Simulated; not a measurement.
# Pt2Bi2As2O10, PBE: a self-consistent calculation at fixed positions

Program: an electronic-structure code (development build), plane waves with its own PAW datasets. The cell is a known structure type with other elements put in, at an estimated volume. It was generated, and needn't be a real material.

## Input

Lengths are in Å, energies in eV and positions fractional. Keys for the starting density, mixing and convergence are left out.

```yaml
crystal:
  lattice:
    - [6.838234, 0.0, 0.0]
    - [-2.511067, 6.488035, 0.0]
    - [-0.502658, -1.925824, 4.947016]
  atoms:
    - { symbol: Pt, position: [0.3634, 0.7345, 0.8307] }
    - { symbol: Pt, position: [0.6366, 0.2655, 0.1693] }
    - { symbol: Bi, position: [0.23608, 0.96812, 0.40945] }
    - { symbol: Bi, position: [0.76392, 0.03188, 0.59055] }
    - { symbol: As, position: [0.1864, 0.3875, 0.1578] }
    - { symbol: As, position: [0.8136, 0.6125, 0.8422] }
    - { symbol: O, position: [0.501, 0.05, 0.77] }
    - { symbol: O, position: [0.499, 0.95, 0.23] }
    - { symbol: O, position: [0.228, 0.628, 0.416] }
    - { symbol: O, position: [0.772, 0.372, 0.584] }
    - { symbol: O, position: [0.235, 0.423, 0.864] }
    - { symbol: O, position: [0.765, 0.577, 0.136] }
    - { symbol: O, position: [0.917, 0.202, 0.084] }
    - { symbol: O, position: [0.083, 0.798, 0.916] }
    - { symbol: O, position: [0.347, 0.275, 0.268] }
    - { symbol: O, position: [0.653, 0.725, 0.732] }
kpoints:
  mp_grid: { grid: [3, 3, 4], shift: [0.0, 0.5, 0.0] }
magnetization:
  spin_polarized: false
scf:
  occupations: { method: fermi_dirac }
  lower_state_search: "off"
hamiltonian:
  pseudopotentials: { kind: paw }
  xc: pbe
basis:
  ecutwfc: 420
```

## Result

- Free energy: -65212.6343 eV per cell, -4075.7896 eV per atom (its zero depends on the PAW datasets)
- Energy extrapolated to zero smearing: -65212.5263 eV per cell
- Valence electrons: 156
- k-points at the start of the run: 19
- Spin: not polarised

Electrons near each atom are the smooth valence density's integral over a sphere (radii in Å: Pt 1.40, Bi 1.40, As 1.40, O 0.95). The spheres may overlap, only waves up to 11 Å⁻¹ are summed, and the values aren't ionic charges.

| Atom | Electrons |
|---|---|
| Pt 1 | 17.08 |
| Pt 2 | 17.08 |
| Bi 3 | 12.72 |
| Bi 4 | 12.72 |
| As 5 | 16.39 |
| As 6 | 16.39 |
| O 7 | 5.69 |
| O 8 | 5.69 |
| O 9 | 5.78 |
| O 10 | 5.78 |
| O 11 | 5.73 |
| O 12 | 5.73 |
| O 13 | 5.71 |
| O 14 | 5.71 |
| O 15 | 5.77 |
| O 16 | 5.77 |

Long-wave Fourier components of the smooth valence density, as its integral over the cell times exp(-iG·r), in electrons:

| h k l | d, Å | Re | Im |
|---|---|---|---|
| 1 0 0 | 6.208 | -13.4 | 0.00 |
| 0 1 0 | 6.046 | -4.42 | 0.00 |
| 1 -1 0 | 5.641 | -23.7 | 0.00 |
| 0 0 1 | 4.947 | 16.0 | 0.00 |
| 0 1 -1 | 4.769 | 15.3 | 0.00 |
| 1 0 -1 | 4.390 | 15.8 | 0.00 |
| 1 -1 1 | 3.986 | -7.36 | 0.00 |
| 1 1 0 | 3.647 | -2.24 | 0.00 |
| 1 1 -1 | 3.607 | -17.3 | 0.00 |
| 1 -1 -1 | 3.500 | 10.8 | 0.00 |
| 1 0 1 | 3.498 | -11.5 | 0.00 |
| 2 -1 0 | 3.382 | 35.0 | 0.00 |
| 1 -2 0 | 3.304 | -16.7 | 0.00 |
| 0 1 1 | 3.288 | -53.7 | 0.00 |

This state isn't known to be the ground state.
